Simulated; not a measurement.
# GaTa4Se8, a composed functional: a self-consistent calculation at fixed positions

Program: an electronic-structure code (development build), plane waves with its own PAW datasets. The cell is a slab in vacuum. It was generated, and needn't be a real material.

## Input

Lengths are in Å, energies in eV and positions fractional. Keys for the starting density, mixing and convergence are left out.

```yaml
crystal:
  lattice:
    - [7.372399, 0.0, 0.0]
    - [3.682328, 6.38314, 0.0]
    - [0.0, 0.0, 13.06903]
  atoms:
    - { symbol: Ga, position: [0.771577, 0.763007, 0.339986] }
    - { symbol: Ta, position: [0.439867, 0.435984, 0.241812] }
    - { symbol: Ta, position: [0.587983, 0.541323, 0.065702] }
    - { symbol: Ta, position: [0.577366, 0.118084, 0.055081] }
    - { symbol: Ta, position: [0.182949, 0.556423, 0.070221] }
    - { symbol: Se, position: [0.060646, 0.118952, 0.380869] }
    - { symbol: Se, position: [0.255267, 0.225696, 0.176352] }
    - { symbol: Se, position: [0.237775, 0.777641, 0.187369] }
    - { symbol: Se, position: [0.792782, 0.248346, 0.15974] }
    - { symbol: Se, position: [0.74237, 0.79556, 0.155281] }
    - { symbol: Se, position: [0.614348, 0.582689, 0.401151] }
    - { symbol: Se, position: [0.566416, 0.151465, 0.394604] }
    - { symbol: Se, position: [0.144838, 0.555586, 0.410018] }
kpoints:
  mp_grid: { grid: [3, 3, 1], shift: [0.0, 0.0, 0.0] }
magnetization:
  spin_polarized: false
scf:
  occupations: { method: fermi_dirac, width: 0.0149 }
  lower_state_search: "off"
hamiltonian:
  pseudopotentials: { kind: paw }
  xc: { exchange: rpw86, correlation: none }
basis:
  ecutwfc: 420
```

## Result

- Free energy: -86965.3332 eV per cell, -6689.6410 eV per atom (its zero depends on the PAW datasets)
- Energy extrapolated to zero smearing: -86965.3281 eV per cell
- Valence electrons: 193
- k-points at the start of the run: 5
- Spin: not polarised

Electrons near each atom are the smooth valence density's integral over a sphere (radii in Å: Ga 1.40, Ta 1.40, Se 1.40). The spheres may overlap, only waves up to 11 Å⁻¹ are summed, and the values aren't ionic charges.

| Atom | Electrons |
|---|---|
| Ga 1 | 12.12 |
| Ta 2 | 11.39 |
| Ta 3 | 11.19 |
| Ta 4 | 11.03 |
| Ta 5 | 11.14 |
| Se 6 | 14.53 |
| Se 7 | 15.06 |
| Se 8 | 15.37 |
| Se 9 | 15.40 |
| Se 10 | 15.21 |
| Se 11 | 14.88 |
| Se 12 | 14.83 |
| Se 13 | 14.79 |

Long-wave Fourier components of the smooth valence density, as its integral over the cell times exp(-iG·r), in electrons:

| h k l | d, Å | Re | Im |
|---|---|---|---|
| 0 0 1 | 13.069 | 8.32 | -130 |
| 0 0 2 | 6.535 | -8.25 | -7.24 |
| 1 0 0 | 6.386 | -21.1 | 6.35 |
| 0 1 0 | 6.383 | -20.1 | -3.66 |
| 1 1 0 | 6.383 | 3.19 | 21.2 |
| 1 0 1 | 5.738 | -8.31 | 10.0 |
| 1 0 -1 | 5.738 | -13.0 | -11.4 |
| 0 1 1 | 5.736 | -2.21 | 7.14 |
| 0 1 -1 | 5.736 | 0.88 | -10.9 |
| 1 1 1 | 5.735 | 16.0 | 4.75 |
| 1 1 -1 | 5.735 | -4.76 | 10.3 |
| 1 0 2 | 4.567 | -10.3 | 12.3 |
| 1 0 -2 | 4.567 | 0.63 | 0.29 |
| 0 1 2 | 4.566 | -11.2 | -3.00 |

This state isn't known to be the ground state.
